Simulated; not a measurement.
# As2Cu4, r2SCAN with spin-orbit coupling: a self-consistent calculation at fixed positions

Program: an electronic-structure code (development build), plane waves with its own PAW datasets. The cell matches entry 1527863 of the Crystallography Open Database, at 1.000 times its volume per atom.

## Input

Lengths are in Å, energies in eV and positions fractional. Keys for the starting density, mixing and convergence are left out.

```yaml
crystal:
  lattice:
    - [3.787964, 0.0, 0.0]
    - [0.0, 3.787964, 0.0]
    - [0.0, 0.0, 5.941943]
  atoms:
    - { symbol: As, position: [0.0, 0.5, 0.709] }
    - { symbol: As, position: [0.5, 0.0, 0.291] }
    - { symbol: Cu, position: [0.0, 0.0, 0.0] }
    - { symbol: Cu, position: [0.5, 0.5, 0.0] }
    - { symbol: Cu, position: [0.0, 0.5, 0.303] }
    - { symbol: Cu, position: [0.5, 0.0, 0.697] }
kpoints:
  mp_grid: { grid: [5, 5, 3], shift: [0.0, 0.0, 0.0] }
magnetization:
  noncollinear: true
  spin_orbit: true
scf:
  occupations: { method: fermi_dirac }
hamiltonian:
  pseudopotentials: { kind: paw_fr }
  xc: r2scan
basis:
  ecutwfc: 500
```

## Result

- Free energy: -36241.3338 eV per cell, -6040.2223 eV per atom (its zero depends on the PAW datasets)
- Energy extrapolated to zero smearing: -36241.3033 eV per cell
- Valence electrons: 106
- k-points at the start of the run: 12
- Spin: spinor wavefunctions, with every site's spin moment under 0.01 μB

Electrons near each atom are the smooth valence density's integral over a sphere (radii in Å: As 1.40, Cu 1.40). The spheres may overlap, only waves up to 11 Å⁻¹ are summed, and the values aren't ionic charges.

| Atom | Electrons |
|---|---|
| As 1 | 14.19 |
| As 2 | 14.19 |
| Cu 3 | 18.79 |
| Cu 4 | 18.79 |
| Cu 5 | 18.60 |
| Cu 6 | 18.60 |

Long-wave Fourier components of the smooth valence density, as its integral over the cell times exp(-iG·r), in electrons:

| h k l | d, Å | Re | Im |
|---|---|---|---|
| 0 0 1 | 5.942 | 16.9 | 0.00 |
| 0 1 1 | 3.194 | 0.00 | 8.10 |
| 0 1 -1 | 3.194 | 0.00 | -8.10 |
| 1 0 1 | 3.194 | 0.00 | -8.10 |
| 1 0 -1 | 3.194 | 0.00 | 8.10 |
| 0 0 2 | 2.971 | -11.1 | 0.00 |
| 1 1 0 | 2.679 | -18.5 | 0.00 |
| 1 -1 0 | 2.679 | -18.5 | 0.00 |
| 1 1 1 | 2.442 | 39.1 | 0.00 |
| 1 1 -1 | 2.442 | 39.1 | 0.00 |
| 1 -1 1 | 2.442 | 39.1 | 0.00 |
| 1 -1 -1 | 2.442 | 39.1 | 0.00 |
| 0 1 2 | 2.338 | 0.00 | -7.56 |
| 0 1 -2 | 2.338 | 0.00 | 7.56 |

This state isn't known to be the ground state.
